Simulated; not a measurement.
# Ge4Hf4, r2SCAN: a self-consistent calculation at fixed positions

Program: an electronic-structure code (development build), plane waves with its own PAW datasets. The cell is a known structure type with other elements put in, then strained and with its atoms displaced. It was generated, and needn't be a real material.

## Input

Lengths are in Å, energies in eV and positions fractional. Keys for the starting density, mixing and convergence are left out.

```yaml
crystal:
  lattice:
    - [5.17313, -0.032127, 0.024174]
    - [-0.032127, 5.105065, 0.001911]
    - [0.024174, 0.001911, 5.234807]
  atoms:
    - { symbol: Ge, position: [0.849544, 0.836744, 0.812251] }
    - { symbol: Ge, position: [0.629894, 0.108297, 0.40418] }
    - { symbol: Ge, position: [0.342417, 0.642608, 0.170977] }
    - { symbol: Ge, position: [0.151119, 0.353266, 0.66868] }
    - { symbol: Hf, position: [0.167122, 0.220869, 0.136736] }
    - { symbol: Hf, position: [0.386137, 0.83049, 0.650514] }
    - { symbol: Hf, position: [0.623191, 0.360039, 0.855582] }
    - { symbol: Hf, position: [0.827388, 0.638864, 0.299013] }
kpoints:
  mp_grid: { grid: [4, 4, 4], shift: [0.0, 0.0, 0.0] }
magnetization:
  spin_polarized: false
scf:
  occupations: { method: gaussian, width: 0.1316 }
  lower_state_search: "off"
hamiltonian:
  pseudopotentials: { kind: paw }
  xc: r2scan
basis:
  ecutwfc: 500
```

## Result

- Free energy: -80143.4437 eV per cell, -10017.9305 eV per atom (its zero depends on the PAW datasets)
- Energy extrapolated to zero smearing: -80143.4198 eV per cell
- Valence electrons: 160
- k-points at the start of the run: 36
- Spin: not polarised

Electrons near each atom are the smooth valence density's integral over a sphere (radii in Å: Ge 1.40, Hf 1.40). The spheres may overlap, only waves up to 11 Å⁻¹ are summed, and the values aren't ionic charges.

| Atom | Electrons |
|---|---|
| Ge 1 | 13.25 |
| Ge 2 | 13.47 |
| Ge 3 | 13.59 |
| Ge 4 | 13.32 |
| Hf 5 | 24.30 |
| Hf 6 | 24.43 |
| Hf 7 | 24.36 |
| Hf 8 | 24.19 |

Long-wave Fourier components of the smooth valence density, as its integral over the cell times exp(-iG·r), in electrons:

| h k l | d, Å | Re | Im |
|---|---|---|---|
| 0 0 1 | 5.235 | 2.98 | 1.85 |
| 1 0 0 | 5.173 | -12.2 | -0.01 |
| 0 1 0 | 5.105 | -12.9 | 0.04 |
| 1 0 1 | 3.697 | 5.63 | -22.2 |
| 1 0 -1 | 3.662 | 6.94 | 14.9 |
| 1 -1 0 | 3.656 | 5.72 | -3.29 |
| 0 1 1 | 3.656 | -11.7 | -11.4 |
| 0 1 -1 | 3.653 | -12.2 | -27.0 |
| 1 1 0 | 3.611 | -15.5 | -11.9 |
| 1 -1 1 | 3.006 | 25.7 | -20.5 |
| 1 -1 -1 | 2.989 | 26.7 | 6.37 |
| 1 1 1 | 2.982 | 11.6 | 23.2 |
| 1 1 -1 | 2.962 | 15.2 | -21.9 |
| 0 0 2 | 2.617 | -36.5 | -6.64 |

This state isn't known to be the ground state.
